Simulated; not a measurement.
# Cs2Pr2Ge2Se6, PBE: a self-consistent calculation at fixed positions

Program: an electronic-structure code (development build), plane waves with its own PAW datasets. The cell is a known structure type with other elements put in, then strained and with its atoms displaced. It was generated, and needn't be a real material.

## Input

Lengths are in Å, energies in eV and positions fractional. Keys for the starting density, mixing and convergence are left out.

```yaml
crystal:
  lattice:
    - [4.351598, -0.023715, -0.014045]
    - [2.219765, -8.105669, 0.068752]
    - [0.037318, 0.108601, -11.48524]
  atoms:
    - { symbol: Cs, position: [0.739039, 0.515476, 0.744446] }
    - { symbol: Cs, position: [0.255097, 0.483918, 0.247202] }
    - { symbol: Pr, position: [0.0037, 0.00023, 0.003607] }
    - { symbol: Pr, position: [0.008897, 0.994365, 0.500384] }
    - { symbol: Ge, position: [0.436189, 0.081244, 0.750326] }
    - { symbol: Ge, position: [0.52793, 0.917219, 0.250582] }
    - { symbol: Se, position: [0.384454, 0.255996, 0.945659] }
    - { symbol: Se, position: [0.641555, 0.747163, 0.440406] }
    - { symbol: Se, position: [0.614306, 0.755909, 0.068998] }
    - { symbol: Se, position: [0.35663, 0.238584, 0.558492] }
    - { symbol: Se, position: [0.057169, 0.885254, 0.742892] }
    - { symbol: Se, position: [0.941257, 0.119248, 0.256019] }
kpoints:
  mp_grid: { grid: [4, 3, 2], shift: [0.0, 0.0, 0.0] }
magnetization:
  spin_polarized: false
scf:
  occupations: { method: fermi_dirac }
  lower_state_search: "off"
hamiltonian:
  pseudopotentials: { kind: paw }
  xc: pbe
basis:
  ecutwfc: 420
```

## Result

- Free energy: -66627.1714 eV per cell, -5552.2643 eV per atom (its zero depends on the PAW datasets)
- Energy extrapolated to zero smearing: -66626.6050 eV per cell
- Valence electrons: 168
- k-points at the start of the run: 14
- Spin: not polarised

Electrons near each atom are the smooth valence density's integral over a sphere (radii in Å: Cs 1.40, Pr 1.40, Ge 1.40, Se 1.40). The spheres may overlap, only waves up to 11 Å⁻¹ are summed, and the values aren't ionic charges.

| Atom | Electrons |
|---|---|
| Cs 1 | 6.68 |
| Cs 2 | 6.70 |
| Pr 3 | 10.37 |
| Pr 4 | 10.38 |
| Ge 5 | 12.74 |
| Ge 6 | 12.80 |
| Se 7 | 15.01 |
| Se 8 | 15.04 |
| Se 9 | 15.06 |
| Se 10 | 15.04 |
| Se 11 | 15.05 |
| Se 12 | 15.04 |

Long-wave Fourier components of the smooth valence density, as its integral over the cell times exp(-iG·r), in electrons:

| h k l | d, Å | Re | Im |
|---|---|---|---|
| 0 0 1 | 11.483 | -1.68 | -1.69 |
| 0 1 0 | 8.092 | 53.5 | 0.15 |
| 0 1 -1 | 6.675 | -14.8 | -1.27 |
| 0 1 1 | 6.557 | 11.6 | -0.90 |
| 0 0 2 | 5.742 | -4.49 | -2.94 |
| 0 1 -2 | 4.725 | -13.4 | 0.09 |
| 0 1 2 | 4.642 | -9.46 | -2.78 |
| 1 1 0 | 4.214 | -19.9 | -3.63 |
| 1 0 0 | 4.191 | -17.4 | -3.12 |
| 0 2 0 | 4.046 | -12.3 | 0.23 |
| 1 1 1 | 3.958 | -15.2 | 2.31 |
| 1 1 -1 | 3.954 | 20.0 | 1.73 |
| 1 0 1 | 3.951 | 15.7 | 1.09 |
| 1 0 -1 | 3.922 | -23.3 | -1.58 |

This state isn't known to be the ground state.
